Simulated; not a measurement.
# Sc2Ge2Au2, PBE: a self-consistent calculation at fixed positions

Program: an electronic-structure code (development build), plane waves with its own PAW datasets. The cell matches entry 1510169 of the Crystallography Open Database, at 1.044 times its volume per atom.

## Input

Lengths are in Å, energies in eV and positions fractional. Keys for the starting density, mixing and convergence are left out.

```yaml
crystal:
  lattice:
    - [2.185538, 3.785463, 0.0]
    - [-2.185538, 3.785463, 0.0]
    - [0.0, 0.0, 6.945712]
  atoms:
    - { symbol: Sc, position: [0.0, 0.0, 0.0012] }
    - { symbol: Sc, position: [0.0, 0.0, 0.5012] }
    - { symbol: Ge, position: [0.3333, 0.3334, 0.298] }
    - { symbol: Ge, position: [0.6666, 0.6667, 0.798] }
    - { symbol: Au, position: [0.3333, 0.3334, 0.7] }
    - { symbol: Au, position: [0.6666, 0.6667, 0.2] }
kpoints:
  mp_grid: { grid: [5, 5, 3], shift: [0.0, 0.0, 0.0] }
magnetization:
  spin_polarized: false
scf:
  occupations: { method: fermi_dirac }
  lower_state_search: "off"
hamiltonian:
  pseudopotentials: { kind: paw }
  xc: pbe
basis:
  ecutwfc: 420
```

## Result

- Free energy: -39164.6517 eV per cell, -6527.4420 eV per atom (its zero depends on the PAW datasets)
- Energy extrapolated to zero smearing: -39164.6285 eV per cell
- Valence electrons: 88
- k-points at the start of the run: 24
- Spin: not polarised

Electrons near each atom are the smooth valence density's integral over a sphere (radii in Å: Sc 1.40, Ge 1.40, Au 1.40). The spheres may overlap, only waves up to 11 Å⁻¹ are summed, and the values aren't ionic charges.

| Atom | Electrons |
|---|---|
| Sc 1 | 9.47 |
| Sc 2 | 9.47 |
| Ge 3 | 13.12 |
| Ge 4 | 13.12 |
| Au 5 | 17.99 |
| Au 6 | 17.99 |

Long-wave Fourier components of the smooth valence density, as its integral over the cell times exp(-iG·r), in electrons:

| h k l | d, Å | Re | Im |
|---|---|---|---|
| 1 1 0 | 3.785 | -9.80 | 0.00 |
| 1 0 0 | 3.785 | -9.82 | -0.01 |
| 0 1 0 | 3.785 | -9.82 | 0.01 |
| 0 0 2 | 3.473 | -24.3 | -3.77 |
| 1 1 1 | 3.324 | -4.05 | -12.1 |
| 1 1 -1 | 3.324 | 4.05 | -12.1 |
| 0 1 1 | 3.324 | 4.05 | 12.1 |
| 0 1 -1 | 3.324 | -4.04 | 12.1 |
| 1 0 1 | 3.324 | 4.04 | 12.1 |
| 1 0 -1 | 3.324 | -4.05 | 12.1 |
| 1 1 2 | 2.559 | 26.0 | 0.67 |
| 1 1 -2 | 2.559 | 26.0 | -0.67 |
| 1 0 2 | 2.559 | 26.0 | 0.68 |
| 1 0 -2 | 2.559 | 26.0 | -0.67 |

This state isn't known to be the ground state.
